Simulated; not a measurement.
# O4Sm3Rb3, LDA: a self-consistent calculation at fixed positions

Program: an electronic-structure code (development build), plane waves with its own PAW datasets. The system is an isolated atom, molecule or cluster in a periodic box.

## Input

Lengths are in Å, energies in eV and positions fractional. Keys for the starting density, mixing and convergence are left out.

```yaml
crystal:
  lattice:
    - [15.325033, 0.0, 0.0]
    - [0.0, 15.325033, 0.0]
    - [0.0, 0.0, 15.325033]
  atoms:
    - { symbol: O, position: [0.5, 0.5, 0.5] }
    - { symbol: Sm, position: [0.5, 0.371578992, 0.564512491] }
    - { symbol: O, position: [0.388784069, 0.435789546, 0.629024983] }
    - { symbol: Rb, position: [0.388784069, 0.43578941, 0.362910956] }
    - { symbol: Sm, position: [0.388784069, 0.564210553, 0.564512491] }
    - { symbol: O, position: [0.611215931, 0.435789546, 0.629024983] }
    - { symbol: Rb, position: [0.611215931, 0.43578941, 0.362910956] }
    - { symbol: Sm, position: [0.611215931, 0.564210553, 0.564512491] }
    - { symbol: O, position: [0.5, 0.628421107, 0.629024983] }
    - { symbol: Rb, position: [0.5, 0.628420971, 0.362910956] }
kpoints:
  mp_grid: { grid: [1, 1, 1], shift: [0.0, 0.0, 0.0] }
magnetization:
  spin_polarized: false
scf:
  occupations: { method: fermi_dirac }
  lower_state_search: "off"
hamiltonian:
  pseudopotentials: { kind: paw }
  xc: lda
total_charge: 1
basis:
  ecutwfc: 420
```

## Result

- Free energy: -35865.9544 eV per cell, -3586.5954 eV per atom (its zero depends on the PAW datasets)
- Energy extrapolated to zero smearing: -35864.6667 eV per cell
- Valence electrons: 98
- k-points at the start of the run: 1
- Spin: not polarised

Electrons near each atom are the smooth valence density's integral over a sphere (radii in Å: O 0.95, Sm 1.40, Rb 1.40). The spheres may overlap, only waves up to 11 Å⁻¹ are summed, and the values aren't ionic charges.

| Atom | Electrons |
|---|---|
| O 1 | 5.70 |
| Sm 2 | 13.94 |
| O 3 | 5.53 |
| Rb 4 | 7.45 |
| Sm 5 | 13.94 |
| O 6 | 5.53 |
| Rb 7 | 7.45 |
| Sm 8 | 13.94 |
| O 9 | 5.53 |
| Rb 10 | 7.45 |

Long-wave Fourier components of the smooth valence density, as its integral over the cell times exp(-iG·r), in electrons:

| h k l | d, Å | Re | Im |
|---|---|---|---|
| 0 0 1 | 15.325 | -77.3 | 12.4 |
| 0 1 0 | 15.325 | -81.8 | 0.00 |
| 1 0 0 | 15.325 | -81.8 | 0.00 |
| 0 1 1 | 10.836 | 64.3 | -10.7 |
| 0 1 -1 | 10.836 | 65.1 | 10.2 |
| 1 0 1 | 10.836 | 64.7 | -10.4 |
| 1 0 -1 | 10.836 | 64.7 | 10.4 |
| 1 1 0 | 10.836 | 67.4 | -0.02 |
| 1 -1 0 | 10.836 | 67.4 | 0.02 |
| 1 1 1 | 8.848 | -54.3 | 8.23 |
| 1 1 -1 | 8.848 | -52.8 | -9.04 |
| 1 -1 1 | 8.848 | -52.8 | 9.04 |
| 1 -1 -1 | 8.848 | -54.3 | -8.23 |
| 0 0 2 | 7.662 | 30.6 | -25.6 |

This state isn't known to be the ground state.
